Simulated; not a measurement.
# BO4GeLi, r2SCANh: a self-consistent calculation at fixed positions

Program: an electronic-structure code (development build), plane waves with its own PAW datasets. The cell is strained, with displaced atoms. It was generated, and needn't be a real material.

## Input

Lengths are in Å, energies in eV and positions fractional. Keys for the starting density, mixing and convergence are left out.

```yaml
crystal:
  lattice:
    - [0.007678, 4.596698, -0.010402]
    - [4.571713, 0.007678, 0.003719]
    - [2.286845, 2.310161, -3.516027]
  atoms:
    - { symbol: B, position: [0.741427, 0.240222, 0.520475] }
    - { symbol: O, position: [0.418878, 0.301835, 0.742811] }
    - { symbol: O, position: [0.699168, 0.149318, 0.253516] }
    - { symbol: O, position: [0.84595, 0.964815, 0.731534] }
    - { symbol: O, position: [0.045463, 0.590308, 0.255818] }
    - { symbol: Ge, position: [0.998431, 0.004881, 0.006761] }
    - { symbol: Li, position: [0.497677, 0.500242, 0.989987] }
kpoints:
  mp_grid: { grid: [3, 3, 3], shift: [0, 0, 0] }
magnetization:
  spin_polarized: false
scf:
  occupations: { method: cold, width: 0.1435 }
hamiltonian:
  pseudopotentials: { kind: paw }
  xc: r2scanh
basis:
  ecutwfc: 500
```

## Result

The hybrid ran on the mesh above. Its free energy and density were then corrected to a 5×5×5 mesh, by adding the change that an r2SCAN run showed between the two meshes.

- Free energy: -6942.9411 eV per cell, -991.8487 eV per atom (its zero depends on the PAW datasets)
- Valence electrons: 44
- k-points at the start of the run: 14
- Spin: not polarised

Electrons near each atom are the smooth valence density's integral over a sphere (radii in Å: B 1.15, O 0.95, Ge 1.40, Li 1.40). The spheres may overlap, only waves up to 11 Å⁻¹ are summed, and the values aren't ionic charges.

| Atom | Electrons |
|---|---|
| B 1 | 4.49 |
| O 2 | 5.91 |
| O 3 | 5.89 |
| O 4 | 5.90 |
| O 5 | 5.85 |
| Ge 6 | 14.72 |
| Li 7 | 3.32 |

Long-wave Fourier components of the smooth valence density, as the integral over the cell of the density times exp(-iG·r), in electrons:

| h k l | d, Å | Re | Im |
|---|---|---|---|
| 1 0 1 | 3.854 | 9.80 | -7.32 |
| 1 0 0 | 3.838 | 10.1 | 6.70 |
| 0 1 0 | 3.835 | 10.6 | -6.89 |
| 0 1 1 | 3.829 | 10.5 | 5.26 |
| 0 0 1 | 3.513 | 9.75 | -0.18 |
| 1 1 1 | 3.247 | 8.72 | -0.13 |
| 1 -1 0 | 3.236 | 8.36 | 0.63 |
| 1 1 2 | 2.387 | 11.0 | -14.2 |
| 1 -1 1 | 2.385 | 10.5 | 12.7 |
| 1 1 0 | 2.382 | 11.1 | 13.1 |
| 1 -1 -1 | 2.375 | 10.2 | -12.3 |
| 2 0 1 | 2.298 | -0.20 | 0.02 |
| 0 2 1 | 2.286 | -0.41 | -0.90 |
| 1 0 2 | 2.090 | 5.51 | -3.59 |

This state isn't known to be the ground state.
